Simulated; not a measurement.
# BiAgCs2Cl6, a composed functional: a self-consistent calculation at fixed positions

Program: an electronic-structure code (development build), plane waves with its own PAW datasets. The cell is a known structure type with other elements put in, at an estimated volume. It was generated, and needn't be a real material.

## Input

Lengths are in Å, energies in eV and positions fractional. Keys for the starting density, mixing and convergence are left out.

```yaml
crystal:
  lattice:
    - [0.0, 5.399352, 5.399352]
    - [5.399352, 0.0, 5.399352]
    - [5.399352, 5.399352, 0.0]
  atoms:
    - { symbol: Bi, position: [0.0, 0.0, 0.0] }
    - { symbol: Ag, position: [0.5, 0.5, 0.5] }
    - { symbol: Cs, position: [0.25, 0.25, 0.25] }
    - { symbol: Cs, position: [0.75, 0.75, 0.75] }
    - { symbol: Cl, position: [0.25055, 0.74945, 0.25055] }
    - { symbol: Cl, position: [0.25055, 0.74945, 0.74945] }
    - { symbol: Cl, position: [0.74945, 0.25055, 0.74945] }
    - { symbol: Cl, position: [0.74945, 0.25055, 0.25055] }
    - { symbol: Cl, position: [0.25055, 0.25055, 0.74945] }
    - { symbol: Cl, position: [0.74945, 0.74945, 0.25055] }
kpoints:
  mp_grid: { grid: [2, 2, 2], shift: [0, 0, 0] }
magnetization:
  spin_polarized: false
scf:
  occupations: { method: fermi_dirac, width: 0.1229 }
hamiltonian:
  pseudopotentials: { kind: paw }
  xc:
    exchange: pbe
    correlation: pbe
    exx: { coeff: 0.436, omega: 0.147 }
basis:
  ecutwfc: 420
```

## Result

The hybrid ran on the mesh above. Its free energy and density were then corrected to a 3×3×3 mesh, by adding the change that a PBE run showed between the two meshes.

- Free energy: -37856.7798 eV per cell, -3785.6780 eV per atom (its zero depends on the PAW datasets)
- Valence electrons: 94
- k-points at the start of the run: 3
- Spin: not polarised

Electrons near each atom are the smooth valence density's integral over a sphere (radii in Å: Bi 1.40, Ag 1.40, Cs 1.40, Cl 1.28). The spheres may overlap, only waves up to 11 Å⁻¹ are summed, and the values aren't ionic charges.

| Atom | Electrons |
|---|---|
| Bi 1 | 12.49 |
| Ag 2 | 17.91 |
| Cs 3 | 6.68 |
| Cs 4 | 6.68 |
| Cl 5 | 6.25 |
| Cl 6 | 6.25 |
| Cl 7 | 6.25 |
| Cl 8 | 6.25 |
| Cl 9 | 6.25 |
| Cl 10 | 6.25 |

Long-wave Fourier components of the smooth valence density, as its integral over the cell times exp(-iG·r), in electrons:

| h k l | d, Å | Re | Im |
|---|---|---|---|
| 0 0 1 | 6.235 | -4.83 | 0.00 |
| 0 1 0 | 6.235 | -4.83 | 0.00 |
| 1 0 0 | 6.235 | -4.83 | 0.00 |
| 1 1 1 | 6.235 | -4.83 | 0.00 |
| 0 1 1 | 5.399 | 27.4 | 0.00 |
| 1 0 1 | 5.399 | 27.4 | 0.00 |
| 1 1 0 | 5.399 | 27.4 | 0.00 |
| 0 1 -1 | 3.818 | 23.6 | 0.00 |
| 1 0 -1 | 3.818 | 23.6 | 0.00 |
| 1 1 2 | 3.818 | 23.6 | 0.00 |
| 1 2 1 | 3.818 | 23.6 | 0.00 |
| 1 -1 0 | 3.818 | 23.6 | 0.00 |
| 2 1 1 | 3.818 | 23.6 | 0.00 |
| 0 1 2 | 3.256 | -4.95 | 0.00 |

This state isn't known to be the ground state.
